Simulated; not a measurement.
# Ag2Be4, r2SCAN: a self-consistent calculation at fixed positions

Program: an electronic-structure code (development build), plane waves with its own PAW datasets. The cell is strained, with displaced atoms. It was generated, and needn't be a real material.

## Input

Lengths are in Å, energies in eV and positions fractional. Keys for the starting density, mixing and convergence are left out.

```yaml
crystal:
  lattice:
    - [-0.011271, 3.226487, 3.069447]
    - [3.222262, 0.04879, 3.009385]
    - [3.303598, 3.247761, -0.032545]
  atoms:
    - { symbol: Ag, position: [0.997752, 0.96341, 0.034979] }
    - { symbol: Ag, position: [0.289789, 0.197303, 0.297998] }
    - { symbol: Be, position: [0.590921, 0.624584, 0.624246] }
    - { symbol: Be, position: [0.116183, 0.62689, 0.653501] }
    - { symbol: Be, position: [0.609711, 0.642718, 0.144135] }
    - { symbol: Be, position: [0.646055, 0.103388, 0.615389] }
kpoints:
  mp_grid: { grid: [5, 5, 5], shift: [0.5, 0.5, 0.5] }
magnetization:
  spin_polarized: false
scf:
  occupations: { method: fermi_dirac }
  lower_state_search: "off"
hamiltonian:
  pseudopotentials: { kind: paw }
  xc: r2scan
basis:
  ecutwfc: 500
```

## Result

- Free energy: -15580.4187 eV per cell, -2596.7365 eV per atom (its zero depends on the PAW datasets)
- Energy extrapolated to zero smearing: -15580.4055 eV per cell
- Valence electrons: 46
- k-points at the start of the run: 63
- Spin: not polarised

Electrons near each atom are the smooth valence density's integral over a sphere (radii in Å: Ag 1.40, Be 1.31). The spheres may overlap, only waves up to 11 Å⁻¹ are summed, and the values aren't ionic charges.

| Atom | Electrons |
|---|---|
| Ag 1 | 18.38 |
| Ag 2 | 18.44 |
| Be 3 | 2.26 |
| Be 4 | 2.17 |
| Be 5 | 2.19 |
| Be 6 | 2.19 |

Long-wave Fourier components of the smooth valence density, as its integral over the cell times exp(-iG·r), in electrons:

| h k l | d, Å | Re | Im |
|---|---|---|---|
| 0 0 1 | 3.716 | 8.42 | -15.6 |
| 1 0 0 | 3.688 | 9.39 | -12.5 |
| 1 1 1 | 3.666 | 15.8 | 13.3 |
| 0 1 0 | 3.594 | 17.3 | -8.70 |
| 0 1 1 | 3.267 | -0.10 | -0.29 |
| 1 0 1 | 3.212 | 1.93 | 4.25 |
| 1 1 0 | 3.055 | -0.22 | 2.08 |
| 1 1 2 | 2.316 | 18.5 | -6.97 |
| 1 -1 0 | 2.266 | 17.7 | -7.31 |
| 1 0 -1 | 2.265 | 19.2 | 2.70 |
| 2 1 1 | 2.224 | 18.1 | -4.03 |
| 0 1 -1 | 2.203 | 16.1 | 9.64 |
| 1 2 1 | 2.199 | 18.5 | 3.26 |
| 0 1 2 | 1.981 | 10.2 | 6.16 |

This state isn't known to be the ground state.
